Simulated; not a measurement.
# Pd2Mn, PBE0: a self-consistent calculation at fixed positions

Program: an electronic-structure code (development build), plane waves with its own PAW datasets. The cell is a known structure type with other elements put in, at an estimated volume. It was generated, and needn't be a real material.

## Input

Lengths are in Å, energies in eV and positions fractional. Keys for the starting density, mixing and convergence are left out.

```yaml
crystal:
  lattice:
    - [0.0, 3.665919, 0.0]
    - [3.665919, 0.0, 0.0]
    - [1.832959, 1.832959, -4.454638]
  atoms:
    - { symbol: Pd, position: [0.75, 0.25, 0.5], spin: 1.0 }
    - { symbol: Pd, position: [0.25, 0.75, 0.5], spin: 1.0 }
    - { symbol: Mn, position: [0.0, 0.0, 0.0], spin: 4.5 }
kpoints:
  mp_grid: { grid: [5, 5, 4], shift: [0, 0, 0] }
magnetization:
  spin_polarized: true
scf:
  occupations: { method: fermi_dirac }
hamiltonian:
  pseudopotentials: { kind: paw }
  xc: pbe0
basis:
  ecutwfc: 420
```

## Result

- Free energy: -17847.7269 eV per cell, -5949.2423 eV per atom (its zero depends on the PAW datasets)
- Energy extrapolated to zero smearing: -17847.7250 eV per cell
- Valence electrons: 51
- k-points at the start of the run: 33
- Spin: collinear
- Total spin moment of the cell: about 5.2 μB

Electrons near each atom are the smooth valence density's integral over a sphere (radii in Å: Pd 1.40, Mn 1.40). The spheres may overlap, only waves up to 11 Å⁻¹ are summed, and the values aren't ionic charges. The spin moments are the program's own, from other spheres that don't overlap.

| Atom | Electrons | Spin moment, μB |
|---|---|---|
| Pd 1 | 17.38 | 0.20 |
| Pd 2 | 17.38 | 0.20 |
| Mn 3 | 13.72 | 4.63 |

Long-wave Fourier components of the smooth valence density, as the integral over the cell of the density times exp(-iG·r), in electrons:

| h k l | d, Å | Re | Im |
|---|---|---|---|
| 0 0 1 | 4.455 | -17.1 | 0.00 |
| 0 1 0 | 3.390 | 10.9 | 0.00 |
| 1 0 0 | 3.390 | 10.9 | 0.00 |
| 0 1 1 | 3.390 | 10.9 | 0.00 |
| 1 0 1 | 3.390 | 10.9 | 0.00 |
| 1 -1 0 | 2.592 | -11.1 | 0.00 |
| 1 1 1 | 2.592 | -11.1 | 0.00 |
| 0 1 2 | 2.308 | 8.52 | 0.00 |
| 0 1 -1 | 2.308 | 8.52 | 0.00 |
| 1 0 2 | 2.308 | 8.52 | 0.00 |
| 1 0 -1 | 2.308 | 8.52 | 0.00 |
| 1 1 0 | 2.240 | 25.8 | 0.00 |
| 1 1 2 | 2.240 | 25.8 | 0.00 |
| 1 -1 1 | 2.240 | 25.8 | 0.00 |

This state isn't known to be the ground state.
